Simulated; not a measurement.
# Cd2Sb2Ca, r2SCAN: a self-consistent calculation at fixed positions

Program: an electronic-structure code (development build), plane waves with its own PAW datasets. The cell is strained, with displaced atoms. It was generated, and needn't be a real material.

## Input

Lengths are in Å, energies in eV and positions fractional. Keys for the starting density, mixing and convergence are left out.

```yaml
crystal:
  lattice:
    - [2.45531, 4.143088, -0.004527]
    - [-2.278936, 4.041259, 0.021073]
    - [-0.041833, 0.01561, 7.87751]
  atoms:
    - { symbol: Cd, position: [0.439525, 0.284845, 0.628419] }
    - { symbol: Cd, position: [0.661279, 0.694335, 0.325026] }
    - { symbol: Sb, position: [0.371202, 0.335031, 0.228337] }
    - { symbol: Sb, position: [0.722138, 0.607015, 0.744402] }
    - { symbol: Ca, position: [0.966452, 0.084005, 0.03669] }
kpoints:
  mp_grid: { grid: [4, 5, 3], shift: [0.5, 0.5, 0.0] }
magnetization:
  spin_polarized: false
scf:
  occupations: { method: fermi_dirac, width: 0.0999 }
  lower_state_search: "off"
hamiltonian:
  pseudopotentials: { kind: paw }
  xc: r2scan
basis:
  ecutwfc: 500
```

## Result

- Free energy: -31358.3651 eV per cell, -6271.6730 eV per atom (its zero depends on the PAW datasets)
- Energy extrapolated to zero smearing: -31358.3626 eV per cell
- Valence electrons: 80
- k-points at the start of the run: 30
- Spin: not polarised

Electrons near each atom are the smooth valence density's integral over a sphere (radii in Å: Cd 1.40, Sb 1.40, Ca 1.40). The spheres may overlap, only waves up to 11 Å⁻¹ are summed, and the values aren't ionic charges.

| Atom | Electrons |
|---|---|
| Cd 1 | 18.71 |
| Cd 2 | 18.72 |
| Sb 3 | 13.30 |
| Sb 4 | 13.19 |
| Ca 5 | 8.39 |

Long-wave Fourier components of the smooth valence density, as its integral over the cell times exp(-iG·r), in electrons:

| h k l | d, Å | Re | Im |
|---|---|---|---|
| 0 0 1 | 7.877 | -11.4 | -4.94 |
| 1 0 0 | 4.174 | -26.2 | 12.0 |
| 1 1 0 | 4.089 | -14.1 | 1.94 |
| 0 1 0 | 4.021 | -17.1 | -6.69 |
| 0 0 2 | 3.939 | -25.0 | -9.71 |
| 1 0 -1 | 3.699 | 20.4 | -2.84 |
| 1 0 1 | 3.677 | 16.6 | -1.12 |
| 1 1 1 | 3.636 | 8.71 | -2.18 |
| 1 1 -1 | 3.623 | 14.3 | -8.13 |
| 0 1 1 | 3.598 | 16.6 | -2.75 |
| 0 1 -1 | 3.565 | 2.15 | 1.01 |
| 1 0 -2 | 2.875 | 30.9 | -13.6 |
| 1 0 2 | 2.854 | 2.10 | -1.83 |
| 1 1 2 | 2.843 | 37.6 | -2.26 |

This state isn't known to be the ground state.
